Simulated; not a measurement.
# Sc2Cd6, PBEsol: a self-consistent calculation at fixed positions

Program: an electronic-structure code (development build), plane waves with its own PAW datasets. The cell is a known structure type with other elements put in, at an estimated volume, with no exact symmetry. It was generated, and needn't be a real material.

## Input

Lengths are in Å, energies in eV and positions fractional. Keys for the starting density, mixing and convergence are left out.

```yaml
crystal:
  lattice:
    - [3.16309291, 5.39254999, 0.13363708]
    - [-3.19748502, 5.41240695, 0.05866848]
    - [0.05747623, 0.08512119, 4.65457336]
  atoms:
    - { symbol: Sc, position: [0.32545, 0.327663, 0.233033] }
    - { symbol: Sc, position: [0.66114, 0.676497, 0.724991] }
    - { symbol: Cd, position: [0.826748, 0.850185, 0.261549] }
    - { symbol: Cd, position: [0.182519, 0.651703, 0.750154] }
    - { symbol: Cd, position: [0.338529, 0.820663, 0.263032] }
    - { symbol: Cd, position: [0.165007, 0.16451, 0.719485] }
    - { symbol: Cd, position: [0.844934, 0.320808, 0.239151] }
    - { symbol: Cd, position: [0.654599, 0.16177, 0.749555] }
kpoints:
  mp_grid: { grid: [4, 4, 4], shift: [0.0, 0.5, 0.0] }
magnetization:
  spin_polarized: false
scf:
  occupations: { method: fermi_dirac }
  lower_state_search: "off"
hamiltonian:
  pseudopotentials: { kind: paw }
  xc: pbesol
basis:
  ecutwfc: 420
```

## Result

- Free energy: -53328.9167 eV per cell, -6666.1146 eV per atom (its zero depends on the PAW datasets)
- Energy extrapolated to zero smearing: -53328.8558 eV per cell
- Valence electrons: 142
- k-points at the start of the run: 32
- Spin: not polarised

Electrons near each atom are the smooth valence density's integral over a sphere (radii in Å: Sc 1.40, Cd 1.40). The spheres may overlap, only waves up to 11 Å⁻¹ are summed, and the values aren't ionic charges.

| Atom | Electrons |
|---|---|
| Sc 1 | 9.55 |
| Sc 2 | 9.52 |
| Cd 3 | 18.88 |
| Cd 4 | 18.88 |
| Cd 5 | 18.89 |
| Cd 6 | 18.90 |
| Cd 7 | 18.86 |
| Cd 8 | 18.89 |

Long-wave Fourier components of the smooth valence density, as its integral over the cell times exp(-iG·r), in electrons:

| h k l | d, Å | Re | Im |
|---|---|---|---|
| 0 1 0 | 5.496 | 10.1 | -1.39 |
| 1 0 0 | 5.463 | 6.03 | -1.83 |
| 1 1 0 | 5.400 | 8.16 | 1.31 |
| 0 0 1 | 4.651 | -5.08 | -0.23 |
| 1 0 1 | 3.612 | 14.0 | -1.08 |
| 1 1 1 | 3.589 | -12.0 | 1.25 |
| 0 1 -1 | 3.555 | -15.4 | -0.28 |
| 0 1 1 | 3.546 | 9.49 | -3.93 |
| 1 0 -1 | 3.475 | -14.7 | 4.35 |
| 1 1 -1 | 3.463 | 15.5 | 5.19 |
| 1 -1 0 | 3.179 | -14.5 | 8.49 |
| 1 2 0 | 3.142 | -14.8 | 3.30 |
| 2 1 0 | 3.123 | -14.7 | -4.32 |
| 0 2 0 | 2.748 | -42.3 | -2.52 |

This state isn't known to be the ground state.
